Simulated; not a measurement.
# EuF3Rb, r2SCAN +U with spin-orbit coupling: a self-consistent calculation at fixed positions

Program: an electronic-structure code (development build), plane waves with its own PAW datasets. The cell is a known structure type with other elements put in, at an estimated volume. It was generated, and needn't be a real material.

## Input

Lengths are in Å, energies in eV and positions fractional. Keys for the starting density, mixing and convergence are left out.

```yaml
crystal:
  lattice:
    - [4.99849203, 0.0, 0.0]
    - [0.0, 4.99849203, 0.0]
    - [0.0, 0.0, 4.99849203]
  atoms:
    - { symbol: Eu, position: [0.0, 0.0, 0.0] }
    - { symbol: F, position: [0.5, 0.0, 0.0] }
    - { symbol: F, position: [0.0, 0.5, 0.0] }
    - { symbol: F, position: [0.0, 0.0, 0.5] }
    - { symbol: Rb, position: [0.5, 0.5, 0.5] }
kpoints:
  mp_grid: { grid: [4, 4, 4], shift: [0.5, 0.5, 0.5] }
magnetization:
  noncollinear: true
  spin_orbit: true
scf:
  occupations: { method: fermi_dirac, width: 0.0537 }
hamiltonian:
  pseudopotentials: { kind: paw_fr }
  xc: r2scan
  hubbard:
    projectors: all-electron-ortho-atomic
    sites: [{ species: Eu, l: f, u_eff: 2.4 }]
basis:
  ecutwfc: 500
```

## Result

- Free energy: -14465.6362 eV per cell, -2893.1272 eV per atom (its zero depends on the PAW datasets)
- Energy extrapolated to zero smearing: -14465.6015 eV per cell
- Valence electrons: 47
- k-points at the start of the run: 32 (the crystal's symmetry wasn't imposed)
- Spin: spinor wavefunctions, with every site's spin moment under 0.01 μB

Electrons near each atom are the smooth valence density's integral over a sphere (radii in Å: Eu 1.40, F 0.96, Rb 1.40). The spheres may overlap, only waves up to 11 Å⁻¹ are summed, and the values aren't ionic charges.

| Atom | Electrons |
|---|---|
| Eu 1 | 14.65 |
| F 2 | 6.69 |
| F 3 | 6.69 |
| F 4 | 6.69 |
| Rb 5 | 7.43 |

Eigenvalues of the Hubbard occupation matrices (spin and orbital together):

- Eu 1 4f: 0.00 0.00 0.01 0.01 0.01 0.01 0.38 0.38 1.00 1.00 1.00 1.00 1.00 1.00

Long-wave Fourier components of the smooth valence density, as its integral over the cell times exp(-iG·r), in electrons:

| h k l | d, Å | Re | Im |
|---|---|---|---|
| 0 0 1 | 4.998 | 13.4 | 0.00 |
| 0 1 0 | 4.998 | 13.4 | 0.00 |
| 1 0 0 | 4.998 | 13.4 | 0.00 |
| 0 1 1 | 3.534 | 9.99 | 0.00 |
| 0 1 -1 | 3.534 | 9.98 | 0.00 |
| 1 0 1 | 3.534 | 9.99 | 0.00 |
| 1 0 -1 | 3.534 | 9.98 | 0.00 |
| 1 1 0 | 3.534 | 9.98 | 0.00 |
| 1 -1 0 | 3.534 | 9.99 | 0.00 |
| 1 1 1 | 2.886 | -10.8 | 0.00 |
| 1 1 -1 | 2.886 | -10.9 | 0.00 |
| 1 -1 1 | 2.886 | -10.8 | 0.00 |
| 1 -1 -1 | 2.886 | -10.8 | 0.00 |
| 0 0 2 | 2.499 | 26.2 | 0.00 |

A later search on this cell and these settings reached a state 1609 meV per atom lower, so the state above isn't the ground state.
